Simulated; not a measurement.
# S8Y4K2Cu2, a composed functional: a self-consistent calculation at fixed positions

Program: an electronic-structure code (development build), plane waves with its own PAW datasets. The cell matches entry 1533259 of the Crystallography Open Database, at 1.008 times its volume per atom.

## Input

Lengths are in Å, energies in eV and positions fractional. Keys for the starting density, mixing and convergence are left out.

```yaml
crystal:
  lattice:
    - [1.97904665, 6.69040597, 0.0]
    - [1.97904665, -6.69040597, 0.0]
    - [0.0, 0.0, -13.70467872]
  atoms:
    - { symbol: S, position: [0.26425, 0.73575, 0.38935] }
    - { symbol: S, position: [0.73575, 0.26425, 0.88935] }
    - { symbol: S, position: [0.73575, 0.26425, 0.61065] }
    - { symbol: S, position: [0.26425, 0.73575, 0.11065] }
    - { symbol: "Y", position: [0.36578, 0.63422, 0.93685] }
    - { symbol: "Y", position: [0.63422, 0.36578, 0.43685] }
    - { symbol: "Y", position: [0.63422, 0.36578, 0.06315] }
    - { symbol: "Y", position: [0.36578, 0.63422, 0.56315] }
    - { symbol: S, position: [0.0, 0.0, 0.0] }
    - { symbol: S, position: [0.0, 0.0, 0.5] }
    - { symbol: K, position: [0.11015, 0.88985, 0.75] }
    - { symbol: K, position: [0.88985, 0.11015, 0.25] }
    - { symbol: S, position: [0.43252, 0.56748, 0.75] }
    - { symbol: S, position: [0.56748, 0.43252, 0.25] }
    - { symbol: Cu, position: [0.83744, 0.16256, 0.75] }
    - { symbol: Cu, position: [0.16256, 0.83744, 0.25] }
kpoints:
  mp_grid: { grid: [5, 5, 2], shift: [0.0, 0.0, 0.5] }
magnetization:
  spin_polarized: false
scf:
  occupations: { method: fermi_dirac }
  lower_state_search: "off"
hamiltonian:
  pseudopotentials: { kind: paw }
  xc: { exchange: r2scan, correlation: pbe }
basis:
  ecutwfc: 500
```

## Result

- Free energy: -39062.6649 eV per cell, -2441.4166 eV per atom (its zero depends on the PAW datasets)
- Energy extrapolated to zero smearing: -39062.6646 eV per cell
- Valence electrons: 148
- k-points at the start of the run: 9
- Spin: not polarised

Electrons near each atom are the smooth valence density's integral over a sphere (radii in Å: S 1.32, Y 1.40, K 1.40, Cu 1.40). The spheres may overlap, only waves up to 11 Å⁻¹ are summed, and the values aren't ionic charges.

| Atom | Electrons |
|---|---|
| S 1 | 5.51 |
| S 2 | 5.51 |
| S 3 | 5.51 |
| S 4 | 5.51 |
| Y 5 | 8.79 |
| Y 6 | 8.79 |
| Y 7 | 8.79 |
| Y 8 | 8.79 |
| S 9 | 5.43 |
| S 10 | 5.43 |
| K 11 | 7.86 |
| K 12 | 7.86 |
| S 13 | 5.51 |
| S 14 | 5.51 |
| Cu 15 | 18.71 |
| Cu 16 | 18.71 |

Long-wave Fourier components of the smooth valence density, as its integral over the cell times exp(-iG·r), in electrons:

| h k l | d, Å | Re | Im |
|---|---|---|---|
| 0 0 2 | 6.852 | -22.1 | 0.00 |
| 1 -1 0 | 6.690 | -20.8 | 0.00 |
| 1 -1 1 | 6.012 | -35.2 | 0.00 |
| 1 -1 -1 | 6.012 | 35.2 | 0.00 |
| 1 -1 2 | 4.787 | 10.1 | 0.00 |
| 1 -1 -2 | 4.787 | 10.1 | 0.00 |
| 0 1 0 | 3.796 | 8.07 | 0.00 |
| 1 0 0 | 3.796 | 8.07 | 0.00 |
| 1 -1 3 | 3.773 | 0.38 | 0.00 |
| 1 -1 -3 | 3.773 | -0.38 | 0.00 |
| 0 1 1 | 3.658 | 18.1 | 0.00 |
| 0 1 -1 | 3.658 | -18.1 | 0.00 |
| 1 0 1 | 3.658 | -18.1 | 0.00 |
| 1 0 -1 | 3.658 | 18.1 | 0.00 |

This state isn't known to be the ground state.
